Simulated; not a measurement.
# Li2SnZn, PBE: a self-consistent calculation at fixed positions

Program: an electronic-structure code (development build), plane waves with its own PAW datasets. The cell is strained, with displaced atoms. It was generated, and needn't be a real material.

## Input

Lengths are in Å, energies in eV and positions fractional. Keys for the starting density, mixing and convergence are left out.

```yaml
crystal:
  lattice:
    - [-0.032679, 3.277606, 3.310375]
    - [3.271052, 0.06961, 3.208086]
    - [3.39615, 3.300415, -0.055488]
  atoms:
    - { symbol: Li, position: [0.265445, 0.254437, 0.250121] }
    - { symbol: Li, position: [0.767111, 0.743292, 0.748507] }
    - { symbol: Sn, position: [0.006452, 0.993642, 0.014019] }
    - { symbol: Zn, position: [0.496555, 0.49787, 0.496701] }
kpoints:
  mp_grid: { grid: [5, 5, 5], shift: [0.5, 0.5, 0.0] }
magnetization:
  spin_polarized: false
scf:
  occupations: { method: cold, width: 0.1424 }
  lower_state_search: "off"
hamiltonian:
  pseudopotentials: { kind: paw }
  xc: pbe
basis:
  ecutwfc: 420
```

## Result

- Free energy: -9753.6714 eV per cell, -2438.4179 eV per atom (its zero depends on the PAW datasets)
- Energy extrapolated to zero smearing: -9753.6714 eV per cell
- Valence electrons: 32
- k-points at the start of the run: 63
- Spin: not polarised

Electrons near each atom are the smooth valence density's integral over a sphere (radii in Å: Li 1.40, Sn 1.40, Zn 1.40). The spheres may overlap, only waves up to 11 Å⁻¹ are summed, and the values aren't ionic charges.

| Atom | Electrons |
|---|---|
| Li 1 | 2.78 |
| Li 2 | 2.77 |
| Sn 3 | 12.23 |
| Zn 4 | 11.01 |

Long-wave Fourier components of the smooth valence density, as its integral over the cell times exp(-iG·r), in electrons:

| h k l | d, Å | Re | Im |
|---|---|---|---|
| 0 0 1 | 3.882 | 0.29 | -1.07 |
| 1 0 0 | 3.848 | 0.34 | -0.61 |
| 1 1 1 | 3.799 | 0.43 | -1.40 |
| 0 1 0 | 3.693 | 0.06 | 0.25 |
| 0 1 1 | 3.346 | 13.9 | -0.17 |
| 1 1 0 | 3.284 | 13.7 | 0.68 |
| 1 0 1 | 3.253 | 13.5 | -0.36 |
| 1 0 -1 | 2.402 | 17.0 | -0.03 |
| 1 1 2 | 2.366 | 16.7 | -0.84 |
| 2 1 1 | 2.329 | 16.5 | -0.86 |
| 1 -1 0 | 2.300 | 16.4 | -0.78 |
| 0 1 -1 | 2.294 | 16.3 | 0.74 |
| 1 2 1 | 2.290 | 16.3 | -0.07 |
| 0 1 2 | 2.050 | -1.03 | -1.09 |

This state isn't known to be the ground state.
